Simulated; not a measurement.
# Zr2As2, PBE: a self-consistent calculation at fixed positions

Program: an electronic-structure code (development build), plane waves with its own PAW datasets. The cell is a known structure type with other elements put in, at an estimated volume. It was generated, and needn't be a real material.

## Input

Lengths are in Å, energies in eV and positions fractional. Keys for the starting density, mixing and convergence are left out.

```yaml
crystal:
  lattice:
    - [1.899458, 3.289953, 0.0]
    - [-1.899458, 3.289953, 0.0]
    - [0.0, 0.0, 5.827394]
  atoms:
    - { symbol: Zr, position: [0.0, 0.0, 0.0] }
    - { symbol: Zr, position: [0.0, 0.0, 0.5] }
    - { symbol: As, position: [0.33333, 0.33334, 0.25] }
    - { symbol: As, position: [0.66666, 0.66667, 0.75] }
kpoints:
  mp_grid: { grid: [6, 6, 3], shift: [0.0, 0.0, 0.5] }
magnetization:
  spin_polarized: false
scf:
  occupations: { method: methfessel_paxton, width: 0.022 }
  lower_state_search: "off"
hamiltonian:
  pseudopotentials: { kind: paw }
  xc: pbe
basis:
  ecutwfc: 420
```

## Result

- Free energy: -18083.1613 eV per cell, -4520.7903 eV per atom (its zero depends on the PAW datasets)
- Energy extrapolated to zero smearing: -18083.1611 eV per cell
- Valence electrons: 54
- k-points at the start of the run: 14
- Spin: not polarised

Electrons near each atom are the smooth valence density's integral over a sphere (radii in Å: Zr 1.40, As 1.40). The spheres may overlap, only waves up to 11 Å⁻¹ are summed, and the values aren't ionic charges.

| Atom | Electrons |
|---|---|
| Zr 1 | 10.39 |
| Zr 2 | 10.39 |
| As 3 | 14.62 |
| As 4 | 14.62 |

Long-wave Fourier components of the smooth valence density, as its integral over the cell times exp(-iG·r), in electrons:

| h k l | d, Å | Re | Im |
|---|---|---|---|
| 0 1 0 | 3.290 | 2.52 | 0.00 |
| 1 0 0 | 3.290 | 2.52 | 0.00 |
| 1 1 0 | 3.290 | 2.52 | 0.00 |
| 0 0 2 | 2.914 | -8.60 | 0.00 |
| 0 1 1 | 2.865 | -17.0 | 0.00 |
| 0 1 -1 | 2.865 | 17.0 | 0.00 |
| 1 0 1 | 2.865 | -17.0 | 0.00 |
| 1 0 -1 | 2.865 | 17.0 | 0.00 |
| 1 1 1 | 2.865 | 17.0 | 0.00 |
| 1 1 -1 | 2.865 | -17.0 | 0.00 |
| 0 1 2 | 2.181 | 15.1 | 0.00 |
| 0 1 -2 | 2.181 | 15.1 | 0.00 |
| 1 0 2 | 2.181 | 15.1 | 0.00 |
| 1 0 -2 | 2.181 | 15.1 | 0.00 |

This state isn't known to be the ground state.
